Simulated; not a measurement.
# EuIO6Sr2, PBE: a self-consistent calculation at fixed positions

Program: an electronic-structure code (development build), plane waves with its own PAW datasets. The cell is a known structure type with other elements put in, then strained and with its atoms displaced. It was generated, and needn't be a real material.

## Input

Lengths are in Å, energies in eV and positions fractional. Keys for the starting density, mixing and convergence are left out.

```yaml
crystal:
  lattice:
    - [0.002828, 4.260854, 4.261782]
    - [4.293635, -0.000401, 4.26501]
    - [4.296267, 4.266715, -0.003033]
  atoms:
    - { symbol: Eu, position: [0.49542, 0.511253, 0.489164] }
    - { symbol: I, position: [0.017652, 0.999425, 0.993554] }
    - { symbol: O, position: [0.761587, 0.234823, 0.247285] }
    - { symbol: O, position: [0.247349, 0.77301, 0.246373] }
    - { symbol: O, position: [0.261855, 0.737231, 0.744446] }
    - { symbol: O, position: [0.759375, 0.238564, 0.758254] }
    - { symbol: O, position: [0.235649, 0.264005, 0.752745] }
    - { symbol: O, position: [0.739526, 0.751831, 0.250999] }
    - { symbol: Sr, position: [0.248137, 0.243043, 0.25104] }
    - { symbol: Sr, position: [0.758393, 0.729714, 0.762591] }
kpoints:
  mp_grid: { grid: [4, 4, 4], shift: [0.0, 0.0, 0.0] }
magnetization:
  spin_polarized: false
scf:
  occupations: { method: fermi_dirac }
  lower_state_search: "off"
hamiltonian:
  pseudopotentials: { kind: paw }
  xc: pbe
basis:
  ecutwfc: 420
```

## Result

- Free energy: -26770.4081 eV per cell, -2677.0408 eV per atom (its zero depends on the PAW datasets)
- Energy extrapolated to zero smearing: -26770.0079 eV per cell
- Valence electrons: 90
- k-points at the start of the run: 36
- Spin: not polarised

Electrons near each atom are the smooth valence density's integral over a sphere (radii in Å: Eu 1.40, I 1.40, O 0.95, Sr 1.40). The spheres may overlap, only waves up to 11 Å⁻¹ are summed, and the values aren't ionic charges.

| Atom | Electrons |
|---|---|
| Eu 1 | 15.40 |
| I 2 | 15.23 |
| O 3 | 5.64 |
| O 4 | 5.71 |
| O 5 | 5.67 |
| O 6 | 5.63 |
| O 7 | 5.67 |
| O 8 | 5.65 |
| Sr 9 | 7.91 |
| Sr 10 | 7.91 |

Long-wave Fourier components of the smooth valence density, as its integral over the cell times exp(-iG·r), in electrons:

| h k l | d, Å | Re | Im |
|---|---|---|---|
| 0 0 1 | 4.940 | 0.94 | -0.39 |
| 0 1 0 | 4.936 | 0.34 | 0.94 |
| 1 1 1 | 4.935 | -1.10 | -1.13 |
| 1 0 0 | 4.931 | 0.96 | -1.79 |
| 0 1 1 | 4.293 | 22.8 | -2.45 |
| 1 1 0 | 4.265 | 22.6 | -3.45 |
| 1 0 1 | 4.264 | 22.7 | 1.72 |
| 1 1 2 | 3.027 | 19.8 | 0.73 |
| 1 2 1 | 3.026 | 19.7 | -1.85 |
| 1 0 -1 | 3.026 | 19.8 | -1.66 |
| 1 -1 0 | 3.024 | 19.7 | 1.30 |
| 0 1 -1 | 3.018 | 19.6 | 0.62 |
| 2 1 1 | 3.013 | 19.6 | -1.50 |
| 0 1 2 | 2.587 | 0.32 | 0.18 |

This state isn't known to be the ground state.
